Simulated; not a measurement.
# Mg2C2O6, PBE: a self-consistent calculation at fixed positions

Program: an electronic-structure code (development build), plane waves with its own PAW datasets. The cell is strained, with displaced atoms. It was generated, and needn't be a real material.

## Input

Lengths are in Å, energies in eV and positions fractional. Keys for the starting density, mixing and convergence are left out.

```yaml
crystal:
  lattice:
    - [2.328794, 3.951131, 0.020799]
    - [-2.298633, 3.933717, 0.031231]
    - [-0.021322, -2.595832, 5.004477]
  atoms:
    - { symbol: Mg, position: [0.976234, 0.983409, 0.977538] }
    - { symbol: Mg, position: [0.50645, 0.495131, 0.484819] }
    - { symbol: C, position: [0.24761, 0.235914, 0.742098] }
    - { symbol: C, position: [0.742785, 0.750353, 0.244549] }
    - { symbol: O, position: [0.542071, 0.982927, 0.739322] }
    - { symbol: O, position: [0.249988, 0.522906, 0.745554] }
    - { symbol: O, position: [0.965775, 0.242716, 0.721052] }
    - { symbol: O, position: [0.471317, 0.045195, 0.251447] }
    - { symbol: O, position: [0.744925, 0.459398, 0.260829] }
    - { symbol: O, position: [0.0351, 0.739213, 0.238703] }
kpoints:
  mp_grid: { grid: [5, 5, 4], shift: [0.5, 0.0, 0.0] }
magnetization:
  spin_polarized: false
scf:
  occupations: { method: methfessel_paxton, width: 0.011 }
  lower_state_search: "off"
hamiltonian:
  pseudopotentials: { kind: paw }
  xc: pbe
basis:
  ecutwfc: 420
```

## Result

- Free energy: -7758.6565 eV per cell, -775.8657 eV per atom (its zero depends on the PAW datasets)
- Energy extrapolated to zero smearing: -7758.6565 eV per cell
- Valence electrons: 64
- k-points at the start of the run: 51
- Spin: not polarised

Electrons near each atom are the smooth valence density's integral over a sphere (radii in Å: Mg 1.40, C 1.06, O 0.95). The spheres may overlap, only waves up to 11 Å⁻¹ are summed, and the values aren't ionic charges.

| Atom | Electrons |
|---|---|
| Mg 1 | 9.60 |
| Mg 2 | 9.84 |
| C 3 | 6.13 |
| C 4 | 5.43 |
| O 5 | 6.05 |
| O 6 | 6.00 |
| O 7 | 6.09 |
| O 8 | 5.96 |
| O 9 | 5.93 |
| O 10 | 5.96 |

Long-wave Fourier components of the smooth valence density, as its integral over the cell times exp(-iG·r), in electrons:

| h k l | d, Å | Re | Im |
|---|---|---|---|
| 0 0 1 | 5.021 | -1.66 | 0.32 |
| 1 0 0 | 3.872 | -0.32 | 1.87 |
| 0 1 0 | 3.856 | 0.00 | -0.85 |
| 1 1 -1 | 3.801 | 0.32 | 3.24 |
| 1 0 -1 | 3.532 | 4.71 | -1.65 |
| 1 1 0 | 3.512 | 4.68 | 3.07 |
| 0 1 -1 | 3.502 | 4.68 | -0.07 |
| 0 1 1 | 2.749 | 22.0 | 4.46 |
| 1 0 1 | 2.747 | 21.5 | 2.28 |
| 1 1 -2 | 2.705 | 21.7 | -3.28 |
| 0 0 2 | 2.511 | -13.8 | 0.73 |
| 1 1 1 | 2.409 | -0.54 | 2.86 |
| 1 0 -2 | 2.404 | 0.97 | 1.91 |
| 0 1 -2 | 2.390 | 0.54 | 1.53 |

This state isn't known to be the ground state.
